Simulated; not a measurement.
# As3Y4, a composed functional: a self-consistent calculation at fixed positions

Program: an electronic-structure code (development build), plane waves with its own PAW datasets. The cell is a crystal's, with a point defect. It was generated, and needn't be a real material.

## Input

Lengths are in Å, energies in eV and positions fractional. Keys for the starting density, mixing and convergence are left out.

```yaml
crystal:
  lattice:
    - [7.160608, 0.015061, -0.026839]
    - [0.015061, 7.069814, -0.033729]
    - [-0.013419, -0.016865, 3.58434]
  atoms:
    - { symbol: As, position: [0.984416, 0.474366, 0.996211] }
    - { symbol: As, position: [0.461531, 0.998826, 0.029215] }
    - { symbol: As, position: [0.500299, 0.491094, 0.020407] }
    - { symbol: "Y", position: [0.228292, 0.222057, 0.505191] }
    - { symbol: "Y", position: [0.235794, 0.742188, 0.505818] }
    - { symbol: "Y", position: [0.730537, 0.2495, 0.49984] }
    - { symbol: "Y", position: [0.733205, 0.741015, 0.523112] }
kpoints:
  mp_grid: { grid: [3, 3, 5], shift: [0.5, 0.0, 0.0] }
magnetization:
  spin_polarized: false
scf:
  occupations: { method: gaussian, width: 0.0237 }
  lower_state_search: "off"
hamiltonian:
  pseudopotentials: { kind: paw }
  xc:
    exchange: { pbe: { weight: 1.0, kappa: 0.734, mu: 0.227 } }
    correlation: pbe
basis:
  ecutwfc: 420
```

## Result

- Free energy: -29989.6679 eV per cell, -4284.2383 eV per atom (its zero depends on the PAW datasets)
- Energy extrapolated to zero smearing: -29989.6662 eV per cell
- Valence electrons: 89
- k-points at the start of the run: 23
- Spin: not polarised

Electrons near each atom are the smooth valence density's integral over a sphere (radii in Å: As 1.40, Y 1.40). The spheres may overlap, only waves up to 11 Å⁻¹ are summed, and the values aren't ionic charges.

| Atom | Electrons |
|---|---|
| As 1 | 14.14 |
| As 2 | 14.18 |
| As 3 | 14.14 |
| Y 4 | 8.86 |
| Y 5 | 8.85 |
| Y 6 | 8.87 |
| Y 7 | 8.84 |

Long-wave Fourier components of the smooth valence density, as its integral over the cell times exp(-iG·r), in electrons:

| h k l | d, Å | Re | Im |
|---|---|---|---|
| 1 0 0 | 7.160 | -13.6 | -1.93 |
| 0 1 0 | 7.069 | -13.0 | -2.79 |
| 1 1 0 | 5.041 | -11.6 | -7.46 |
| 1 -1 0 | 5.020 | -12.4 | -4.14 |
| 0 0 1 | 3.584 | 8.51 | -1.92 |
| 2 0 0 | 3.580 | 8.04 | 1.82 |
| 0 2 0 | 3.535 | 8.82 | 1.53 |
| 1 0 -1 | 3.215 | -9.10 | -4.85 |
| 0 1 -1 | 3.209 | -10.0 | -1.32 |
| 2 1 0 | 3.199 | -12.0 | 0.52 |
| 1 0 1 | 3.196 | -10.9 | 2.06 |
| 2 -1 0 | 3.189 | -11.2 | 5.25 |
| 0 1 1 | 3.185 | -11.7 | -3.05 |
| 1 2 0 | 3.175 | -12.6 | -0.02 |

This state isn't known to be the ground state.
